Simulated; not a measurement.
# O6Cr2, PBE with spin-orbit coupling: a self-consistent calculation at fixed positions

Program: an electronic-structure code (development build), plane waves with its own PAW datasets. The cell matches entry 1535017 of the Crystallography Open Database, at 1.000 times its volume per atom.

## Input

Lengths are in Å, energies in eV and positions fractional. Keys for the starting density, mixing and convergence are left out.

```yaml
crystal:
  lattice:
    - [2.3945, 4.2785, 0.0]
    - [2.3945, -4.2785, 0.0]
    - [0.0, 0.0, -5.743]
  atoms:
    - { symbol: O, position: [0.142, 0.458, 0.75] }
    - { symbol: O, position: [0.458, 0.142, 0.25] }
    - { symbol: Cr, position: [0.9, 0.1, 0.75] }
    - { symbol: Cr, position: [0.1, 0.9, 0.25] }
    - { symbol: O, position: [0.883, 0.883, 0.0] }
    - { symbol: O, position: [0.883, 0.883, 0.5] }
    - { symbol: O, position: [0.658, 0.208, 0.75] }
    - { symbol: O, position: [0.208, 0.658, 0.25] }
kpoints:
  mp_grid: { grid: [4, 4, 3], shift: [0.0, 0.0, 0.5] }
magnetization:
  noncollinear: true
  spin_orbit: true
scf:
  occupations: { method: gaussian, width: 0.0797 }
hamiltonian:
  pseudopotentials: { kind: paw_fr }
  xc: pbe
basis:
  ecutwfc: 420
```

## Result

- Free energy: -10155.5646 eV per cell, -1269.4456 eV per atom (its zero depends on the PAW datasets)
- Energy extrapolated to zero smearing: -10155.5646 eV per cell
- Valence electrons: 64
- k-points at the start of the run: 14
- Spin: spinor wavefunctions, with every site's spin moment under 0.01 μB

Electrons near each atom are the smooth valence density's integral over a sphere (radii in Å: O 0.95, Cr 1.40). The spheres may overlap, only waves up to 11 Å⁻¹ are summed, and the values aren't ionic charges.

| Atom | Electrons |
|---|---|
| O 1 | 5.76 |
| O 2 | 5.76 |
| Cr 3 | 17.06 |
| Cr 4 | 17.06 |
| O 5 | 5.73 |
| O 6 | 5.73 |
| O 7 | 5.74 |
| O 8 | 5.74 |

Long-wave Fourier components of the smooth valence density, as its integral over the cell times exp(-iG·r), in electrons:

| h k l | d, Å | Re | Im |
|---|---|---|---|
| 1 -1 0 | 4.279 | 3.15 | 0.00 |
| 0 1 0 | 4.179 | 21.9 | 0.95 |
| 1 0 0 | 4.179 | 21.9 | 0.95 |
| 1 -1 1 | 3.431 | -24.6 | 0.00 |
| 1 -1 -1 | 3.431 | 24.6 | 0.00 |
| 0 1 1 | 3.379 | 17.6 | -3.72 |
| 0 1 -1 | 3.379 | -17.6 | 3.72 |
| 1 0 1 | 3.379 | -17.6 | 3.72 |
| 1 0 -1 | 3.379 | 17.6 | -3.72 |
| 0 0 2 | 2.872 | -26.3 | 0.00 |
| 1 -2 0 | 2.451 | 5.92 | -13.4 |
| 2 -1 0 | 2.451 | 5.92 | 13.4 |
| 1 1 0 | 2.394 | 15.3 | 17.1 |
| 1 -1 2 | 2.384 | 12.7 | 0.00 |

This state isn't known to be the ground state.
